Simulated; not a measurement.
# F6ZnSn, BLYP: a self-consistent calculation at fixed positions

Program: an electronic-structure code (development build), plane waves with its own PAW datasets. The cell is a known structure type with other elements put in, then strained and with its atoms displaced. It was generated, and needn't be a real material.

## Input

Lengths are in Å, energies in eV and positions fractional. Keys for the starting density, mixing and convergence are left out.

```yaml
crystal:
  lattice:
    - [5.002499, -0.050109, 0.085046]
    - [-2.475457, 4.457562, -0.010667]
    - [0.172937, -2.611741, 4.765225]
  atoms:
    - { symbol: F, position: [0.205339, 0.810643, 0.702866] }
    - { symbol: F, position: [0.72899, 0.124849, 0.253391] }
    - { symbol: F, position: [0.572621, 0.440046, 0.755468] }
    - { symbol: F, position: [0.43635, 0.581087, 0.24699] }
    - { symbol: F, position: [0.915665, 0.145935, 0.734426] }
    - { symbol: F, position: [0.134971, 0.906659, 0.277625] }
    - { symbol: Zn, position: [0.997837, 0.010372, 0.973967] }
    - { symbol: Sn, position: [0.538559, 0.050158, 0.516468] }
kpoints:
  mp_grid: { grid: [4, 5, 4], shift: [0.5, 0.5, 0.5] }
magnetization:
  spin_polarized: false
scf:
  occupations: { method: fermi_dirac, width: 0.0178 }
  lower_state_search: "off"
hamiltonian:
  pseudopotentials: { kind: paw }
  xc: blyp
basis:
  ecutwfc: 420
```

## Result

- Free energy: -14234.4503 eV per cell, -1779.3063 eV per atom (its zero depends on the PAW datasets)
- Energy extrapolated to zero smearing: -14234.4503 eV per cell
- Valence electrons: 68
- k-points at the start of the run: 40
- Spin: not polarised

Electrons near each atom are the smooth valence density's integral over a sphere (radii in Å: F 0.96, Zn 1.40, Sn 1.40). The spheres may overlap, only waves up to 11 Å⁻¹ are summed, and the values aren't ionic charges.

| Atom | Electrons |
|---|---|
| F 1 | 6.74 |
| F 2 | 6.87 |
| F 3 | 6.83 |
| F 4 | 6.72 |
| F 5 | 6.77 |
| F 6 | 6.71 |
| Zn 7 | 11.37 |
| Sn 8 | 13.60 |

Long-wave Fourier components of the smooth valence density, as the integral over the cell of the density times exp(-iG·r), in electrons:

| h k l | d, Å | Re | Im |
|---|---|---|---|
| 0 0 1 | 4.780 | -4.10 | 2.36 |
| 1 0 0 | 4.252 | -1.02 | 1.38 |
| 1 -1 0 | 4.164 | -0.55 | 0.28 |
| 0 1 -1 | 4.132 | -6.46 | 2.04 |
| 0 1 0 | 3.902 | 22.6 | -2.84 |
| 1 -1 1 | 3.745 | 24.2 | 3.79 |
| 1 0 -1 | 3.572 | 16.9 | -4.26 |
| 1 0 1 | 2.889 | 12.8 | 4.05 |
| 1 -1 -1 | 2.757 | 12.5 | 1.38 |
| 0 1 -2 | 2.682 | 10.2 | -3.19 |
| 1 -2 1 | 2.547 | -4.41 | 2.52 |
| 1 1 -1 | 2.528 | 6.41 | -5.87 |
| 2 -1 0 | 2.498 | 0.19 | -1.06 |
| 0 1 1 | 2.498 | 2.37 | -0.83 |

This state isn't known to be the ground state.
